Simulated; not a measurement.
# Ir2As4, a composed functional: a self-consistent calculation at fixed positions

Program: an electronic-structure code (development build), plane waves with its own PAW datasets. The cell is a known structure type with other elements put in, then strained and with its atoms displaced. It was generated, and needn't be a real material.

## Input

Lengths are in Å, energies in eV and positions fractional. Keys for the starting density, mixing and convergence are left out.

```yaml
crystal:
  lattice:
    - [5.453011, 0.002462, -0.077152]
    - [0.00278, 5.990821, 0.037519]
    - [-0.041954, 0.018071, 2.866005]
  atoms:
    - { symbol: Ir, position: [0.991185, 0.008142, 0.977687], spin: 1.0 }
    - { symbol: Ir, position: [0.495675, 0.494164, 0.508999], spin: 1.0 }
    - { symbol: As, position: [0.172488, 0.362508, 0.97742], spin: 0.0 }
    - { symbol: As, position: [0.823799, 0.632854, 0.027985], spin: 0.0 }
    - { symbol: As, position: [0.679667, 0.14208, 0.520019], spin: 0.0 }
    - { symbol: As, position: [0.322909, 0.868446, 0.513105], spin: 0.0 }
kpoints:
  mp_grid: { grid: [2, 2, 4], shift: [0, 0, 0] }
magnetization:
  spin_polarized: true
scf:
  occupations: { method: fermi_dirac }
hamiltonian:
  pseudopotentials: { kind: paw }
  xc:
    exchange: pbe
    correlation: pbe
    exx: { coeff: 0.151, omega: 0.111 }
basis:
  ecutwfc: 420
```

## Result

The hybrid ran on the mesh above. Its free energy and density were then corrected to a 4×3×6 mesh, by adding the change that a PBE run showed between the two meshes.

- Free energy: -43300.8048 eV per cell, -7216.8008 eV per atom (its zero depends on the PAW datasets)
- Valence electrons: 94
- k-points at the start of the run: 12
- Spin: collinear
- Total spin moment of the cell: about 0.1 μB

Electrons near each atom are the smooth valence density's integral over a sphere (radii in Å: Ir 1.40, As 1.40). The spheres may overlap, only waves up to 11 Å⁻¹ are summed, and the values aren't ionic charges. The spin moments are the program's own, from other spheres that don't overlap.

| Atom | Electrons | Spin moment, μB |
|---|---|---|
| Ir 1 | 16.63 | 0.07 |
| Ir 2 | 16.57 | 0.02 |
| As 3 | 14.58 | 0.00 |
| As 4 | 14.45 | 0.00 |
| As 5 | 14.67 | 0.00 |
| As 6 | 14.42 | 0.00 |

Long-wave Fourier components of the smooth valence density, as its integral over the cell times exp(-iG·r), in electrons:

| h k l | d, Å | Re | Im |
|---|---|---|---|
| 0 1 0 | 5.990 | -0.22 | -2.12 |
| 1 0 0 | 5.451 | 0.57 | 0.63 |
| 1 1 0 | 4.034 | 11.6 | -0.13 |
| 1 -1 0 | 4.029 | 10.8 | 0.63 |
| 0 2 0 | 2.995 | 14.4 | -0.17 |
| 0 0 1 | 2.865 | -0.23 | 3.59 |
| 2 0 0 | 2.726 | -4.55 | 1.44 |
| 1 2 0 | 2.626 | 32.3 | -1.99 |
| 1 -2 0 | 2.624 | -32.2 | 1.24 |
| 0 1 1 | 2.597 | -4.08 | 2.19 |
| 0 1 -1 | 2.572 | -9.21 | -2.12 |
| 1 0 -1 | 2.567 | 30.5 | 0.92 |
| 1 0 1 | 2.506 | 33.8 | 0.49 |
| 2 1 0 | 2.482 | -21.4 | 0.46 |

This state isn't known to be the ground state.
